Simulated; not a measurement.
# Sr2Br2H2, a composed functional: a self-consistent calculation at fixed positions

Program: an electronic-structure code (development build), plane waves with its own PAW datasets. The cell is a known structure type with other elements put in, at an estimated volume. It was generated, and needn't be a real material.

## Input

Lengths are in Å, energies in eV and positions fractional. Keys for the starting density, mixing and convergence are left out.

```yaml
crystal:
  lattice:
    - [4.218148, 0.0, 0.0]
    - [0.0, 4.218148, 0.0]
    - [0.0, 0.0, 7.152869]
  atoms:
    - { symbol: Sr, position: [0.25, 0.25, 0.204] }
    - { symbol: Sr, position: [0.75, 0.75, 0.796] }
    - { symbol: Br, position: [0.25, 0.25, 0.6478] }
    - { symbol: Br, position: [0.75, 0.75, 0.3522] }
    - { symbol: H, position: [0.75, 0.25, 0.0] }
    - { symbol: H, position: [0.25, 0.75, 0.0] }
kpoints:
  mp_grid: { grid: [3, 3, 2], shift: [0, 0, 0] }
magnetization:
  spin_polarized: false
scf:
  occupations: { method: gaussian, width: 0.0326 }
hamiltonian:
  pseudopotentials: { kind: paw }
  xc:
    exchange: hjs_pbesol
    correlation: pbesol
    exx: { coeff: 0.268, omega: 0.16 }
basis:
  ecutwfc: 420
```

## Result

The hybrid ran on the mesh above. Its free energy and density were then corrected to a 4×4×3 mesh, by adding the change that a PBEsol run showed between the two meshes.

- Free energy: -12566.9902 eV per cell, -2094.4984 eV per atom (its zero depends on the PAW datasets)
- Valence electrons: 36
- k-points at the start of the run: 6
- Spin: not polarised

Electrons near each atom are the smooth valence density's integral over a sphere (radii in Å: Sr 1.40, Br 1.40, H 0.66). The spheres may overlap, only waves up to 11 Å⁻¹ are summed, and the values aren't ionic charges.

| Atom | Electrons |
|---|---|
| Sr 1 | 7.99 |
| Sr 2 | 7.99 |
| Br 3 | 6.16 |
| Br 4 | 6.16 |
| H 5 | 0.63 |
| H 6 | 0.63 |

Long-wave Fourier components of the smooth valence density, as its integral over the cell times exp(-iG·r), in electrons:

| h k l | d, Å | Re | Im |
|---|---|---|---|
| 0 0 1 | 7.153 | -0.40 | 0.00 |
| 0 1 1 | 3.633 | -4.55 | 0.00 |
| 0 1 -1 | 3.633 | 4.55 | 0.00 |
| 1 0 1 | 3.633 | -4.55 | 0.00 |
| 1 0 -1 | 3.633 | 4.55 | 0.00 |
| 0 0 2 | 3.576 | -9.57 | 0.00 |
| 1 1 0 | 2.983 | -13.3 | 0.00 |
| 1 -1 0 | 2.983 | 13.3 | 0.00 |
| 1 1 1 | 2.753 | 2.07 | 0.00 |
| 1 1 -1 | 2.753 | 2.07 | 0.00 |
| 1 -1 1 | 2.753 | -2.07 | 0.00 |
| 1 -1 -1 | 2.753 | -2.07 | 0.00 |
| 0 1 2 | 2.728 | -9.00 | 0.00 |
| 0 1 -2 | 2.728 | 9.00 | 0.00 |

This state isn't known to be the ground state.
